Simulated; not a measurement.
# Sb4Bi2, PBE with spin-orbit coupling: a self-consistent calculation at fixed positions

Program: an electronic-structure code (development build), plane waves with its own PAW datasets. The cell is a known structure type with other elements put in, then strained and with its atoms displaced. It was generated, and needn't be a real material.

## Input

Lengths are in Å, energies in eV and positions fractional. Keys for the starting density, mixing and convergence are left out.

```yaml
crystal:
  lattice:
    - [4.480489, -0.057128, 0.08026]
    - [-0.057128, 4.43736, 0.005059]
    - [0.169112, 0.010659, 9.419367]
  atoms:
    - { symbol: Sb, position: [0.064033, 0.03259, 0.01002] }
    - { symbol: Sb, position: [0.506036, 0.481195, 0.01926] }
    - { symbol: Bi, position: [0.039428, 0.462664, 0.279296] }
    - { symbol: Bi, position: [0.451501, 0.004651, 0.734092] }
    - { symbol: Sb, position: [0.00672, 0.512752, 0.647485] }
    - { symbol: Sb, position: [0.500819, 0.052821, 0.381211] }
kpoints:
  mp_grid: { grid: [4, 4, 2], shift: [0.0, 0.0, 0.0] }
magnetization:
  noncollinear: true
  spin_orbit: true
scf:
  occupations: { method: cold, width: 0.0637 }
hamiltonian:
  pseudopotentials: { kind: paw_fr }
  xc: pbe
basis:
  ecutwfc: 420
```

## Result

- Free energy: -50822.6923 eV per cell, -8470.4487 eV per atom (its zero depends on the PAW datasets)
- Energy extrapolated to zero smearing: -50822.6919 eV per cell
- Valence electrons: 90
- k-points at the start of the run: 20
- Spin: spinor wavefunctions, with every site's spin moment under 0.01 μB

Electrons near each atom are the smooth valence density's integral over a sphere (radii in Å: Sb 1.40, Bi 1.40). The spheres may overlap, only waves up to 11 Å⁻¹ are summed, and the values aren't ionic charges.

| Atom | Electrons |
|---|---|
| Sb 1 | 13.05 |
| Sb 2 | 13.03 |
| Bi 3 | 12.83 |
| Bi 4 | 12.81 |
| Sb 5 | 12.93 |
| Sb 6 | 12.96 |

Long-wave Fourier components of the smooth valence density, as its integral over the cell times exp(-iG·r), in electrons:

| h k l | d, Å | Re | Im |
|---|---|---|---|
| 0 0 1 | 9.415 | 5.25 | -0.72 |
| 0 0 2 | 4.707 | -0.78 | -2.04 |
| 1 0 0 | 4.477 | -0.76 | -10.4 |
| 0 1 0 | 4.436 | -0.45 | -9.29 |
| 1 0 1 | 4.101 | 0.60 | -5.60 |
| 0 1 1 | 4.018 | -5.73 | 3.96 |
| 0 1 -1 | 4.008 | 5.07 | -5.81 |
| 1 0 -1 | 3.988 | -0.95 | -0.19 |
| 1 0 2 | 3.304 | -4.27 | -11.5 |
| 0 1 2 | 3.233 | 6.68 | 12.9 |
| 0 1 -2 | 3.224 | -1.19 | -15.5 |
| 1 -1 0 | 3.193 | -15.1 | -5.45 |
| 1 0 -2 | 3.188 | -3.02 | 13.7 |
| 0 0 3 | 3.138 | 38.5 | -9.78 |

This state isn't known to be the ground state.
